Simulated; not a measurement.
# S8P8, r2SCAN: a self-consistent calculation at fixed positions

Program: an electronic-structure code (development build), plane waves with its own PAW datasets. The cell is a slab in vacuum. It was generated, and needn't be a real material.

## Input

Lengths are in Å, energies in eV and positions fractional. Keys for the starting density, mixing and convergence are left out.

```yaml
crystal:
  lattice:
    - [6.574866, 0.0, 0.0]
    - [1.380699, -8.550663, 0.0]
    - [0.0, 0.0, 16.621425]
  atoms:
    - { symbol: S, position: [0.575225, 0.362481, 0.321379] }
    - { symbol: S, position: [0.517313, 0.854673, 0.346299] }
    - { symbol: P, position: [0.542254, 0.134394, 0.038192] }
    - { symbol: P, position: [0.271555, 0.461341, 0.309827] }
    - { symbol: P, position: [0.529338, 0.937496, 0.226309] }
    - { symbol: P, position: [0.804088, 0.715402, 0.344946] }
    - { symbol: S, position: [0.030757, 0.291765, 0.124024] }
    - { symbol: S, position: [0.96235, 0.812722, 0.161782] }
    - { symbol: S, position: [0.539784, 0.353007, 0.097228] }
    - { symbol: S, position: [0.178297, 0.264856, 0.324475] }
    - { symbol: S, position: [0.559805, 0.716598, 0.178111] }
    - { symbol: S, position: [0.961455, 0.930765, 0.331969] }
    - { symbol: P, position: [0.228344, 0.445458, 0.048755] }
    - { symbol: P, position: [0.186886, 0.073544, 0.051346] }
    - { symbol: P, position: [0.852699, 0.655458, 0.227699] }
    - { symbol: P, position: [0.832565, 0.978837, 0.218021] }
kpoints:
  mp_grid: { grid: [3, 2, 1], shift: [0.5, 0.0, 0.0] }
magnetization:
  spin_polarized: false
scf:
  occupations: { method: fermi_dirac }
  lower_state_search: "off"
hamiltonian:
  pseudopotentials: { kind: paw }
  xc: r2scan
basis:
  ecutwfc: 500
```

## Result

- Free energy: -13313.4892 eV per cell, -832.0931 eV per atom (its zero depends on the PAW datasets)
- Energy extrapolated to zero smearing: -13313.3537 eV per cell
- Valence electrons: 88
- k-points at the start of the run: 4
- Spin: not polarised

Electrons near each atom are the smooth valence density's integral over a sphere (radii in Å: S 1.32, P 1.39). The spheres may overlap, only waves up to 11 Å⁻¹ are summed, and the values aren't ionic charges.

| Atom | Electrons |
|---|---|
| S 1 | 5.24 |
| S 2 | 5.53 |
| P 3 | 4.24 |
| P 4 | 4.91 |
| P 5 | 5.11 |
| P 6 | 4.97 |
| S 7 | 5.13 |
| S 8 | 6.03 |
| S 9 | 5.34 |
| S 10 | 5.40 |
| S 11 | 5.61 |
| S 12 | 5.41 |
| P 13 | 4.16 |
| P 14 | 4.03 |
| P 15 | 5.41 |
| P 16 | 5.66 |

Long-wave Fourier components of the smooth valence density, as its integral over the cell times exp(-iG·r), in electrons:

| h k l | d, Å | Re | Im |
|---|---|---|---|
| 0 0 1 | 16.621 | 14.8 | -64.9 |
| 0 1 0 | 8.551 | 3.90 | 0.01 |
| 0 0 2 | 8.311 | -21.3 | -5.45 |
| 0 1 1 | 7.604 | 6.16 | -11.8 |
| 0 1 -1 | 7.604 | -5.89 | -5.88 |
| 1 0 0 | 6.491 | -2.66 | 3.47 |
| 1 0 1 | 6.046 | 5.91 | -2.95 |
| 1 0 -1 | 6.046 | -7.17 | -4.14 |
| 0 1 2 | 5.960 | -5.47 | -13.5 |
| 0 1 -2 | 5.960 | 1.39 | -14.5 |
| 1 1 0 | 5.619 | -11.5 | 8.09 |
| 0 0 3 | 5.540 | 13.3 | -4.24 |
| 1 1 1 | 5.323 | 4.95 | 10.7 |
| 1 1 -1 | 5.323 | -5.53 | -6.78 |

This state isn't known to be the ground state.
